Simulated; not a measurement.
# Ag4Pb2S4, r2SCAN: a self-consistent calculation at fixed positions

Program: an electronic-structure code (development build), plane waves with its own PAW datasets. The cell is a known structure type with other elements put in, at an estimated volume. It was generated, and needn't be a real material.

## Input

Lengths are in Å, energies in eV and positions fractional. Keys for the starting density, mixing and convergence are left out.

```yaml
crystal:
  lattice:
    - [4.058805, 0.0, 0.0]
    - [0.0, 8.043456, 0.0]
    - [-1.946637, 0.0, 6.319805]
  atoms:
    - { symbol: Ag, position: [0.6297, 0.1511, 0.4081] }
    - { symbol: Ag, position: [0.3703, 0.6511, 0.0919] }
    - { symbol: Ag, position: [0.3703, 0.8489, 0.5919] }
    - { symbol: Ag, position: [0.6297, 0.3489, 0.9081] }
    - { symbol: Pb, position: [0.0, 0.0, 0.0] }
    - { symbol: Pb, position: [0.0, 0.5, 0.5] }
    - { symbol: S, position: [0.2014, 0.3705, 0.2338] }
    - { symbol: S, position: [0.7986, 0.8705, 0.2662] }
    - { symbol: S, position: [0.7986, 0.6295, 0.7662] }
    - { symbol: S, position: [0.2014, 0.1295, 0.7338] }
kpoints:
  mp_grid: { grid: [5, 3, 3], shift: [0.5, 0.0, 0.0] }
magnetization:
  spin_polarized: false
scf:
  occupations: { method: fermi_dirac, width: 0.0565 }
  lower_state_search: "off"
hamiltonian:
  pseudopotentials: { kind: paw }
  xc: r2scan
basis:
  ecutwfc: 500
```

## Result

- Free energy: -57879.1981 eV per cell, -5787.9198 eV per atom (its zero depends on the PAW datasets)
- Energy extrapolated to zero smearing: -57879.1876 eV per cell
- Valence electrons: 128
- k-points at the start of the run: 16
- Spin: not polarised

Electrons near each atom are the smooth valence density's integral over a sphere (radii in Å: Ag 1.40, Pb 1.40, S 1.32). The spheres may overlap, only waves up to 11 Å⁻¹ are summed, and the values aren't ionic charges.

| Atom | Electrons |
|---|---|
| Ag 1 | 18.01 |
| Ag 2 | 18.01 |
| Ag 3 | 18.01 |
| Ag 4 | 18.01 |
| Pb 5 | 12.12 |
| Pb 6 | 12.12 |
| S 7 | 5.45 |
| S 8 | 5.45 |
| S 9 | 5.45 |
| S 10 | 5.45 |

Long-wave Fourier components of the smooth valence density, as its integral over the cell times exp(-iG·r), in electrons:

| h k l | d, Å | Re | Im |
|---|---|---|---|
| 0 1 1 | 4.969 | -11.3 | 0.00 |
| 0 1 -1 | 4.969 | -11.3 | 0.00 |
| 0 2 0 | 4.022 | -1.19 | 0.00 |
| 1 0 0 | 3.879 | -17.3 | 0.00 |
| 1 1 0 | 3.494 | 23.7 | 0.00 |
| 1 -1 0 | 3.494 | -23.7 | 0.00 |
| 1 1 -1 | 3.472 | 13.9 | 0.00 |
| 1 -1 -1 | 3.472 | 13.9 | 0.00 |
| 0 2 1 | 3.393 | -15.6 | 0.00 |
| 0 2 -1 | 3.393 | 15.6 | 0.00 |
| 0 0 2 | 3.160 | 25.6 | 0.00 |
| 0 1 2 | 2.941 | 35.7 | 0.00 |
| 0 1 -2 | 2.941 | -35.7 | 0.00 |
| 1 0 -2 | 2.904 | 32.5 | 0.00 |

This state isn't known to be the ground state.
